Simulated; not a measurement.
# Ce2Sn2Au2, LDA: a self-consistent calculation at fixed positions

Program: an electronic-structure code (development build), plane waves with its own PAW datasets. The cell matches entry 7209380 of the Crystallography Open Database, at 1.024 times its volume per atom.

## Input

Lengths are in Å, energies in eV and positions fractional. Keys for the starting density, mixing and convergence are left out.

```yaml
crystal:
  lattice:
    - [4.76535197, 0.0, 0.0]
    - [-2.38267598, 4.12691376, 0.0]
    - [0.0, 0.0, 7.77860287]
  atoms:
    - { symbol: Ce, position: [0.0, 0.0, 0.02326], spin: 1.0 }
    - { symbol: Ce, position: [0.0, 0.0, 0.52326], spin: 1.0 }
    - { symbol: Sn, position: [0.6667, 0.3333, 0.8014] }
    - { symbol: Sn, position: [0.3334, 0.6667, 0.3014] }
    - { symbol: Au, position: [0.6667, 0.3333, 0.22] }
    - { symbol: Au, position: [0.3334, 0.6667, 0.72] }
kpoints:
  mp_grid: { grid: [4, 4, 3], shift: [0.0, 0.0, 0.5] }
magnetization:
  spin_polarized: true
scf:
  occupations: { method: cold, width: 0.0574 }
  lower_state_search: "off"
hamiltonian:
  pseudopotentials: { kind: paw }
  xc: lda
basis:
  ecutwfc: 420
```

## Result

- Free energy: -50288.0862 eV per cell, -8381.3477 eV per atom (its zero depends on the PAW datasets)
- Energy extrapolated to zero smearing: -50288.0812 eV per cell
- Valence electrons: 90
- k-points at the start of the run: 17
- Spin: collinear
- Total spin moment of the cell: about 1.9 μB

Electrons near each atom are the smooth valence density's integral over a sphere (radii in Å: Ce 1.40, Sn 1.40, Au 1.40). The spheres may overlap, only waves up to 11 Å⁻¹ are summed, and the values aren't ionic charges. The spin moments are the program's own, from other spheres that don't overlap.

| Atom | Electrons | Spin moment, μB |
|---|---|---|
| Ce 1 | 9.30 | 0.84 |
| Ce 2 | 9.30 | 0.84 |
| Sn 3 | 12.38 | 0.00 |
| Sn 4 | 12.38 | 0.00 |
| Au 5 | 17.89 | 0.00 |
| Au 6 | 17.89 | 0.00 |

Long-wave Fourier components of the smooth valence density, as its integral over the cell times exp(-iG·r), in electrons:

| h k l | d, Å | Re | Im |
|---|---|---|---|
| 1 0 0 | 4.127 | -11.0 | 0.01 |
| 1 -1 0 | 4.127 | -11.0 | 0.01 |
| 0 1 0 | 4.127 | -11.0 | 0.00 |
| 0 0 2 | 3.889 | -29.5 | -2.25 |
| 1 0 1 | 3.646 | 7.52 | 9.67 |
| 1 0 -1 | 3.646 | -7.51 | 9.67 |
| 1 -1 1 | 3.646 | -7.52 | -9.67 |
| 1 -1 -1 | 3.646 | 7.51 | -9.67 |
| 0 1 1 | 3.646 | -7.52 | -9.67 |
| 0 1 -1 | 3.646 | 7.52 | -9.67 |
| 1 0 2 | 2.830 | 24.3 | -2.99 |
| 1 0 -2 | 2.830 | 24.3 | 2.98 |
| 1 -1 2 | 2.830 | 24.3 | -2.99 |
| 1 -1 -2 | 2.830 | 24.3 | 2.98 |

This state isn't known to be the ground state. An open f shell has many self-consistent states, and a run often ends in a higher one.
